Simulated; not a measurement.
# F4S4Tl6Au, r2SCAN: a self-consistent calculation at fixed positions

Program: an electronic-structure code (development build), plane waves with its own PAW datasets. The cell is a crystal's, with a point defect. It was generated, and needn't be a real material.

## Input

Lengths are in Å, energies in eV and positions fractional. Keys for the starting density, mixing and convergence are left out.

```yaml
crystal:
  lattice:
    - [-4.2254, 4.381216, 4.184776]
    - [4.419329, -4.381756, 4.379245]
    - [3.969955, 4.126311, -4.185316]
  atoms:
    - { symbol: F, position: [0.080788, 0.07755, 0.078541] }
    - { symbol: F, position: [0.504315, 0.99634, 0.419775] }
    - { symbol: F, position: [0.412541, 0.495239, 0.997608] }
    - { symbol: F, position: [0.002392, 0.425699, 0.498986] }
    - { symbol: S, position: [0.573854, 0.587196, 0.583165] }
    - { symbol: S, position: [0.509869, 0.002464, 0.930023] }
    - { symbol: S, position: [0.915912, 0.495917, 0.006092] }
    - { symbol: S, position: [0.005083, 0.932883, 0.504627] }
    - { symbol: Tl, position: [0.250606, 0.578945, 0.330557] }
    - { symbol: Tl, position: [0.743279, 0.92153, 0.164402] }
    - { symbol: Tl, position: [0.329476, 0.239036, 0.574476] }
    - { symbol: Tl, position: [0.175879, 0.744051, 0.920327] }
    - { symbol: Tl, position: [0.585112, 0.335288, 0.254926] }
    - { symbol: Tl, position: [0.92437, 0.173062, 0.753367] }
    - { symbol: Au, position: [0.733416, 0.37108, 0.62273] }
kpoints:
  mp_grid: { grid: [3, 3, 3], shift: [0.5, 0.0, 0.0] }
magnetization:
  spin_polarized: false
scf:
  occupations: { method: fermi_dirac }
  lower_state_search: "off"
hamiltonian:
  pseudopotentials: { kind: paw }
  xc: r2scan
basis:
  ecutwfc: 500
```

## Result

- Free energy: -88771.4017 eV per cell, -5918.0934 eV per atom (its zero depends on the PAW datasets)
- Energy extrapolated to zero smearing: -88771.2793 eV per cell
- Valence electrons: 149
- k-points at the start of the run: 14
- Spin: not polarised

Electrons near each atom are the smooth valence density's integral over a sphere (radii in Å: F 0.96, S 1.32, Tl 1.40, Au 1.40). The spheres may overlap, only waves up to 11 Å⁻¹ are summed, and the values aren't ionic charges.

| Atom | Electrons |
|---|---|
| F 1 | 6.64 |
| F 2 | 6.68 |
| F 3 | 6.65 |
| F 4 | 6.68 |
| S 5 | 5.48 |
| S 6 | 5.38 |
| S 7 | 5.55 |
| S 8 | 5.36 |
| Tl 9 | 11.31 |
| Tl 10 | 11.28 |
| Tl 11 | 11.35 |
| Tl 12 | 11.30 |
| Tl 13 | 11.49 |
| Tl 14 | 11.37 |
| Au 15 | 18.40 |

Long-wave Fourier components of the smooth valence density, as its integral over the cell times exp(-iG·r), in electrons:

| h k l | d, Å | Re | Im |
|---|---|---|---|
| 1 -1 0 | 6.152 | -11.9 | -1.07 |
| 0 1 0 | 6.126 | -11.4 | -22.4 |
| 1 0 0 | 6.035 | -2.26 | 6.01 |
| 0 1 -1 | 6.023 | -0.19 | 26.3 |
| 1 0 -1 | 5.852 | 12.4 | -20.5 |
| 0 0 1 | 5.791 | -11.5 | 1.10 |
| 1 1 -1 | 4.279 | -16.4 | -1.08 |
| 1 -1 1 | 4.248 | 12.2 | 3.36 |
| 1 -1 -1 | 4.186 | -2.70 | 15.3 |
| 0 2 -1 | 3.567 | -0.72 | 7.05 |
| 1 -2 0 | 3.565 | 24.9 | 15.5 |
| 1 -2 1 | 3.563 | -19.6 | -3.59 |
| 2 -1 0 | 3.511 | 2.21 | 5.31 |
| 1 1 0 | 3.497 | 19.1 | 4.95 |

This state isn't known to be the ground state.
